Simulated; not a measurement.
# Cu2Ge2Te2, LDA with spin-orbit coupling: a self-consistent calculation at fixed positions

Program: an electronic-structure code (development build), plane waves with its own PAW datasets. The cell is a known structure type with other elements put in, at an estimated volume. It was generated, and needn't be a real material.

## Input

Lengths are in Å, energies in eV and positions fractional. Keys for the starting density, mixing and convergence are left out.

```yaml
crystal:
  lattice:
    - [4.324676, 0.0, 0.0]
    - [-2.162338, 3.745284, 0.0]
    - [0.0, 0.0, 7.958167]
  atoms:
    - { symbol: Cu, position: [0.3333, 0.6667, 0.25] }
    - { symbol: Cu, position: [0.6666, 0.3333, 0.75] }
    - { symbol: Ge, position: [0.3333, 0.6667, 0.75] }
    - { symbol: Ge, position: [0.6666, 0.3333, 0.25] }
    - { symbol: Te, position: [0.0, 0.0, 0.0] }
    - { symbol: Te, position: [0.0, 0.0, 0.5] }
kpoints:
  mp_grid: { grid: [5, 5, 3], shift: [0.0, 0.0, 0.5] }
magnetization:
  noncollinear: true
  spin_orbit: true
scf:
  occupations: { method: fermi_dirac }
hamiltonian:
  pseudopotentials: { kind: paw_fr }
  xc: lda
basis:
  ecutwfc: 420
```

## Result

- Free energy: -35201.5481 eV per cell, -5866.9247 eV per atom (its zero depends on the PAW datasets)
- Energy extrapolated to zero smearing: -35201.4947 eV per cell
- Valence electrons: 98
- k-points at the start of the run: 18
- Spin: spinor wavefunctions, with every site's spin moment under 0.01 μB

Electrons near each atom are the smooth valence density's integral over a sphere (radii in Å: Cu 1.40, Ge 1.40, Te 1.40). The spheres may overlap, only waves up to 11 Å⁻¹ are summed, and the values aren't ionic charges.

| Atom | Electrons |
|---|---|
| Cu 1 | 18.43 |
| Cu 2 | 18.43 |
| Ge 3 | 12.75 |
| Ge 4 | 12.75 |
| Te 5 | 14.08 |
| Te 6 | 14.08 |

Long-wave Fourier components of the smooth valence density, as its integral over the cell times exp(-iG·r), in electrons:

| h k l | d, Å | Re | Im |
|---|---|---|---|
| 0 0 2 | 3.979 | -31.4 | 0.00 |
| 0 1 0 | 3.745 | -4.44 | 0.00 |
| 1 0 0 | 3.745 | -4.46 | -0.01 |
| 1 -1 0 | 3.745 | -4.46 | -0.01 |
| 0 1 1 | 3.389 | 8.76 | 0.00 |
| 0 1 -1 | 3.389 | -8.76 | 0.00 |
| 1 0 1 | 3.389 | -8.76 | 0.00 |
| 1 0 -1 | 3.389 | 8.76 | 0.00 |
| 1 -1 1 | 3.389 | 8.76 | 0.00 |
| 1 -1 -1 | 3.389 | -8.76 | 0.00 |
| 0 1 2 | 2.727 | 40.1 | 0.00 |
| 0 1 -2 | 2.727 | 40.1 | 0.00 |
| 1 0 2 | 2.727 | 40.1 | 0.01 |
| 1 0 -2 | 2.727 | 40.1 | 0.01 |

This state isn't known to be the ground state.
